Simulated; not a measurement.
# S7KP2InZr, r2SCAN: a self-consistent calculation at fixed positions

Program: an electronic-structure code (development build), plane waves with its own PAW datasets. The cell is a crystal's, with a point defect. It was generated, and needn't be a real material.

## Input

Lengths are in Å, energies in eV and positions fractional. Keys for the starting density, mixing and convergence are left out.

```yaml
crystal:
  lattice:
    - [4.585267, 5.219735, 0.040055]
    - [4.753793, -5.36767, 0.090604]
    - [0.950249, 0.015109, -6.333492]
  atoms:
    - { symbol: S, position: [0.712311, 0.621402, 0.297699] }
    - { symbol: S, position: [0.366547, 0.29592, 0.703579] }
    - { symbol: S, position: [0.894419, 0.514058, 0.821623] }
    - { symbol: S, position: [0.48786, 0.105439, 0.172341] }
    - { symbol: K, position: [0.918061, 0.091103, 0.492657] }
    - { symbol: P, position: [0.963857, 0.638948, 0.090977] }
    - { symbol: P, position: [0.350539, 0.04271, 0.926723] }
    - { symbol: In, position: [0.502155, 0.4974, 0.994604] }
    - { symbol: S, position: [0.039196, 0.962747, 0.002443] }
    - { symbol: S, position: [0.180465, 0.533799, 0.26088] }
    - { symbol: S, position: [0.481693, 0.826046, 0.743231] }
    - { symbol: Zr, position: [0.2973, 0.816682, 0.383613] }
kpoints:
  mp_grid: { grid: [3, 3, 3], shift: [0.5, 0.5, 0.5] }
magnetization:
  spin_polarized: false
scf:
  occupations: { method: fermi_dirac }
  lower_state_search: "off"
hamiltonian:
  pseudopotentials: { kind: paw }
  xc: r2scan
basis:
  ecutwfc: 500
```

## Result

- Free energy: -19212.6085 eV per cell, -1601.0507 eV per atom (its zero depends on the PAW datasets)
- Energy extrapolated to zero smearing: -19212.4985 eV per cell
- Valence electrons: 86
- k-points at the start of the run: 14
- Spin: not polarised

Electrons near each atom are the smooth valence density's integral over a sphere (radii in Å: S 1.32, K 1.40, P 1.39, In 1.40, Zr 1.40). The spheres may overlap, only waves up to 11 Å⁻¹ are summed, and the values aren't ionic charges.

| Atom | Electrons |
|---|---|
| S 1 | 5.38 |
| S 2 | 5.28 |
| S 3 | 5.35 |
| S 4 | 5.60 |
| K 5 | 7.79 |
| P 6 | 5.16 |
| P 7 | 5.19 |
| In 8 | 11.35 |
| S 9 | 5.35 |
| S 10 | 5.59 |
| S 11 | 5.30 |
| Zr 12 | 10.04 |

Long-wave Fourier components of the smooth valence density, as its integral over the cell times exp(-iG·r), in electrons:

| h k l | d, Å | Re | Im |
|---|---|---|---|
| 0 1 0 | 7.081 | -3.60 | 9.71 |
| 1 0 0 | 6.855 | -9.85 | -10.5 |
| 0 0 1 | 6.346 | 9.03 | -6.77 |
| 1 -1 0 | 5.292 | 2.02 | -6.81 |
| 0 1 1 | 4.972 | -3.77 | -0.55 |
| 1 0 1 | 4.923 | -11.2 | -1.33 |
| 1 1 0 | 4.626 | 8.20 | -5.90 |
| 0 1 -1 | 4.513 | -19.5 | -1.51 |
| 1 0 -1 | 4.429 | -5.31 | 3.46 |
| 1 -1 1 | 4.082 | 8.30 | -6.82 |
| 1 -1 -1 | 4.046 | 10.4 | -18.5 |
| 1 1 1 | 4.003 | 0.16 | -0.52 |
| 0 2 0 | 3.541 | 13.2 | -5.57 |
| 1 1 -1 | 3.519 | -4.39 | 7.56 |

This state isn't known to be the ground state.
